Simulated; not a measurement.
# Sn2Fe2F12, PBE +U: a self-consistent calculation at fixed positions

Program: an electronic-structure code (development build), plane waves with its own PAW datasets. The cell is a known structure type with other elements put in, at an estimated volume. It was generated, and needn't be a real material.

## Input

Lengths are in Å, energies in eV and positions fractional. Keys for the starting density, mixing and convergence are left out.

```yaml
crystal:
  lattice:
    - [0.0, 9.35458847, 0.0]
    - [5.40088356, 0.0, 0.0]
    - [0.0, -3.11819649, 4.70405966]
  atoms:
    - { symbol: Sn, position: [0.0, 0.0, 0.0] }
    - { symbol: Sn, position: [0.5, 0.5, 0.0] }
    - { symbol: Fe, position: [0.0, 0.5, 0.5] }
    - { symbol: Fe, position: [0.5, 0.0, 0.5] }
    - { symbol: F, position: [0.115, 0.306, 0.249] }
    - { symbol: F, position: [0.615, 0.806, 0.249] }
    - { symbol: F, position: [0.22, 0.799, 0.249] }
    - { symbol: F, position: [0.72, 0.299, 0.249] }
    - { symbol: F, position: [0.414, 0.395, 0.249] }
    - { symbol: F, position: [0.914, 0.895, 0.249] }
    - { symbol: F, position: [0.385, 0.194, 0.751] }
    - { symbol: F, position: [0.885, 0.694, 0.751] }
    - { symbol: F, position: [0.28, 0.701, 0.751] }
    - { symbol: F, position: [0.78, 0.201, 0.751] }
    - { symbol: F, position: [0.086, 0.105, 0.751] }
    - { symbol: F, position: [0.586, 0.605, 0.751] }
kpoints:
  mp_grid: { grid: [3, 4, 4], shift: [0.5, 0.0, 0.5] }
magnetization:
  spin_polarized: true
scf:
  occupations: { method: fermi_dirac, width: 0.052 }
hamiltonian:
  pseudopotentials: { kind: paw }
  xc: pbe
  hubbard:
    projectors: all-electron-ortho-atomic
    sites:
      - { species: Fe, l: d, u_eff: 6.23 }
      - { species: F, l: p, u_eff: 0.0 }
    v: [{ species: [Fe, F], l: [d, p], v: 1.43, r_cut: 2.926 }]
basis:
  ecutwfc: 420
```

## Result

- Free energy: -30707.7146 eV per cell, -1919.2322 eV per atom (its zero depends on the PAW datasets)
- Energy extrapolated to zero smearing: -30707.7146 eV per cell
- Valence electrons: 144
- k-points at the start of the run: 24
- Spin: collinear
- Total spin moment of the cell: about 8.0 μB

Electrons near each atom are the smooth valence density's integral over a sphere (radii in Å: Sn 1.40, Fe 1.40, F 0.96). The spheres may overlap, only waves up to 11 Å⁻¹ are summed, and the values aren't ionic charges. The spin moments are the program's own, from other spheres that don't overlap.

| Atom | Electrons | Spin moment, μB |
|---|---|---|
| Sn 1 | 12.48 | 0.00 |
| Sn 2 | 12.48 | 0.00 |
| Fe 3 | 14.35 | 3.71 |
| Fe 4 | 14.35 | 3.71 |
| F 5 | 6.67 | 0.01 |
| F 6 | 6.67 | 0.01 |
| F 7 | 6.67 | 0.01 |
| F 8 | 6.67 | 0.01 |
| F 9 | 6.67 | 0.01 |
| F 10 | 6.67 | 0.01 |
| F 11 | 6.67 | 0.01 |
| F 12 | 6.67 | 0.01 |
| F 13 | 6.67 | 0.01 |
| F 14 | 6.67 | 0.01 |
| F 15 | 6.67 | 0.01 |
| F 16 | 6.67 | 0.01 |

Long-wave Fourier components of the smooth valence density, as its integral over the cell times exp(-iG·r), in electrons:

| h k l | d, Å | Re | Im |
|---|---|---|---|
| 0 0 1 | 4.704 | -4.99 | 0.00 |
| 1 1 0 | 4.440 | 6.33 | 0.00 |
| 1 -1 0 | 4.440 | 6.41 | 0.00 |
| 2 0 -1 | 4.440 | 6.43 | 0.00 |
| 1 1 -1 | 3.899 | 35.8 | 0.00 |
| 1 -1 -1 | 3.899 | 35.7 | 0.00 |
| 2 0 0 | 3.899 | 35.7 | 0.00 |
| 1 1 1 | 2.817 | 43.9 | 0.00 |
| 1 -1 1 | 2.817 | 43.9 | 0.00 |
| 2 0 -2 | 2.817 | 43.8 | 0.00 |
| 0 2 0 | 2.700 | 8.62 | 0.00 |
| 3 1 -1 | 2.700 | 8.64 | 0.00 |
| 3 -1 -1 | 2.700 | 8.43 | 0.00 |
| 1 1 -2 | 2.417 | -15.7 | 0.00 |

This state isn't known to be the ground state.
